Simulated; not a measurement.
# Ag2SbPSr2, r2SCAN: a self-consistent calculation at fixed positions

Program: an electronic-structure code (development build), plane waves with its own PAW datasets. The cell is a crystal's, with a point defect. It was generated, and needn't be a real material.

## Input

Lengths are in Å, energies in eV and positions fractional. Keys for the starting density, mixing and convergence are left out.

```yaml
crystal:
  lattice:
    - [2.291959, 3.973814, 0.106983]
    - [-2.410441, 4.042219, 0.009446]
    - [0.174757, 0.120438, 8.41088]
  atoms:
    - { symbol: Ag, position: [0.012616, 0.042448, 0.999364] }
    - { symbol: Ag, position: [0.024215, 0.986691, 0.490901] }
    - { symbol: Sb, position: [0.344186, 0.335089, 0.760752] }
    - { symbol: P, position: [0.693935, 0.680696, 0.270061] }
    - { symbol: Sr, position: [0.299009, 0.323367, 0.219344] }
    - { symbol: Sr, position: [0.661668, 0.72018, 0.759372] }
kpoints:
  mp_grid: { grid: [5, 5, 2], shift: [0.5, 0.5, 0.0] }
magnetization:
  spin_polarized: false
scf:
  occupations: { method: fermi_dirac }
  lower_state_search: "off"
hamiltonian:
  pseudopotentials: { kind: paw }
  xc: r2scan
basis:
  ecutwfc: 500
```

## Result

- Free energy: -29574.8117 eV per cell, -4929.1353 eV per atom (its zero depends on the PAW datasets)
- Energy extrapolated to zero smearing: -29574.7849 eV per cell
- Valence electrons: 78
- k-points at the start of the run: 26
- Spin: not polarised

Electrons near each atom are the smooth valence density's integral over a sphere (radii in Å: Ag 1.40, Sb 1.40, P 1.39, Sr 1.40). The spheres may overlap, only waves up to 11 Å⁻¹ are summed, and the values aren't ionic charges.

| Atom | Electrons |
|---|---|
| Ag 1 | 17.95 |
| Ag 2 | 17.86 |
| Sb 3 | 13.41 |
| P 4 | 4.43 |
| Sr 5 | 8.26 |
| Sr 6 | 8.38 |

Long-wave Fourier components of the smooth valence density, as its integral over the cell times exp(-iG·r), in electrons:

| h k l | d, Å | Re | Im |
|---|---|---|---|
| 0 0 1 | 8.403 | 2.60 | 8.60 |
| 0 0 2 | 4.201 | 3.75 | 2.53 |
| 0 1 0 | 4.107 | 18.8 | -9.00 |
| 1 1 0 | 4.005 | 13.2 | 1.82 |
| 1 0 0 | 4.000 | 17.5 | -10.4 |
| 0 1 -1 | 3.722 | -2.00 | -3.09 |
| 1 0 1 | 3.685 | 0.14 | -7.55 |
| 0 1 1 | 3.659 | -0.42 | -9.99 |
| 1 1 1 | 3.658 | -5.42 | -5.97 |
| 1 1 -1 | 3.575 | 1.60 | 1.01 |
| 1 0 -1 | 3.542 | -1.45 | 6.21 |
| 1 0 2 | 2.973 | 32.7 | 3.90 |
| 0 1 -2 | 2.969 | 34.0 | 1.64 |
| 1 1 2 | 2.943 | 36.3 | -10.1 |

This state isn't known to be the ground state.
